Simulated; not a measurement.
# Ca2C2O6, PBE: a self-consistent calculation at fixed positions

Program: an electronic-structure code (development build), plane waves with its own PAW datasets. The cell matches entry 9000966 of the Crystallography Open Database, at 1.043 times its volume per atom.

## Input

Lengths are in Å, energies in eV and positions fractional. Keys for the starting density, mixing and convergence are left out.

```yaml
crystal:
  lattice:
    - [2.52698166, 1.45895671, 5.78711249]
    - [-2.52698166, 1.45895671, 5.78711249]
    - [0.0, -2.91790329, 5.78711249]
  atoms:
    - { symbol: Ca, position: [0.0, 0.0, 0.0] }
    - { symbol: Ca, position: [0.5, 0.5, 0.5] }
    - { symbol: C, position: [0.25, 0.25, 0.25] }
    - { symbol: C, position: [0.75, 0.75, 0.75] }
    - { symbol: O, position: [0.5062, 0.9938, 0.25] }
    - { symbol: O, position: [0.25, 0.5062, 0.9938] }
    - { symbol: O, position: [0.9938, 0.25, 0.5062] }
    - { symbol: O, position: [0.4938, 0.0062, 0.75] }
    - { symbol: O, position: [0.75, 0.4938, 0.0062] }
    - { symbol: O, position: [0.0062, 0.75, 0.4938] }
kpoints:
  mp_grid: { grid: [4, 4, 4], shift: [0.5, 0.5, 0.5] }
magnetization:
  spin_polarized: false
scf:
  occupations: { method: fermi_dirac, width: 0.0446 }
hamiltonian:
  pseudopotentials: { kind: paw }
  xc: pbe
basis:
  ecutwfc: 420
```

## Result

- Free energy: -7548.1688 eV per cell, -754.8169 eV per atom (its zero depends on the PAW datasets)
- Energy extrapolated to zero smearing: -7548.1688 eV per cell
- Valence electrons: 64
- k-points at the start of the run: 10
- Spin: not polarised

Electrons near each atom are the smooth valence density's integral over a sphere (radii in Å: Ca 1.40, C 1.06, O 0.95). The spheres may overlap, only waves up to 11 Å⁻¹ are summed, and the values aren't ionic charges.

| Atom | Electrons |
|---|---|
| Ca 1 | 8.47 |
| Ca 2 | 8.47 |
| C 3 | 5.87 |
| C 4 | 5.87 |
| O 5 | 5.96 |
| O 6 | 5.96 |
| O 7 | 5.96 |
| O 8 | 5.96 |
| O 9 | 5.96 |
| O 10 | 5.96 |

Long-wave Fourier components of the smooth valence density, as its integral over the cell times exp(-iG·r), in electrons:

| h k l | d, Å | Re | Im |
|---|---|---|---|
| 0 1 1 | 3.908 | -0.96 | 0.00 |
| 1 0 1 | 3.908 | -0.96 | 0.00 |
| 1 1 0 | 3.908 | -0.96 | 0.00 |
| 1 1 2 | 3.082 | 24.0 | 0.00 |
| 2 1 1 | 3.082 | 24.0 | 0.00 |
| 1 2 1 | 3.082 | 24.0 | 0.00 |
| 2 2 2 | 2.894 | -19.5 | 0.00 |
| 1 -1 0 | 2.527 | 4.24 | 0.00 |
| 0 1 -1 | 2.527 | 4.24 | 0.00 |
| 1 0 -1 | 2.527 | 4.24 | 0.00 |
| 0 1 2 | 2.316 | -15.1 | 0.00 |
| 0 2 1 | 2.316 | 15.1 | 0.00 |
| 2 0 1 | 2.316 | -15.1 | 0.00 |
| 1 0 2 | 2.316 | 15.1 | 0.00 |

This state isn't known to be the ground state.
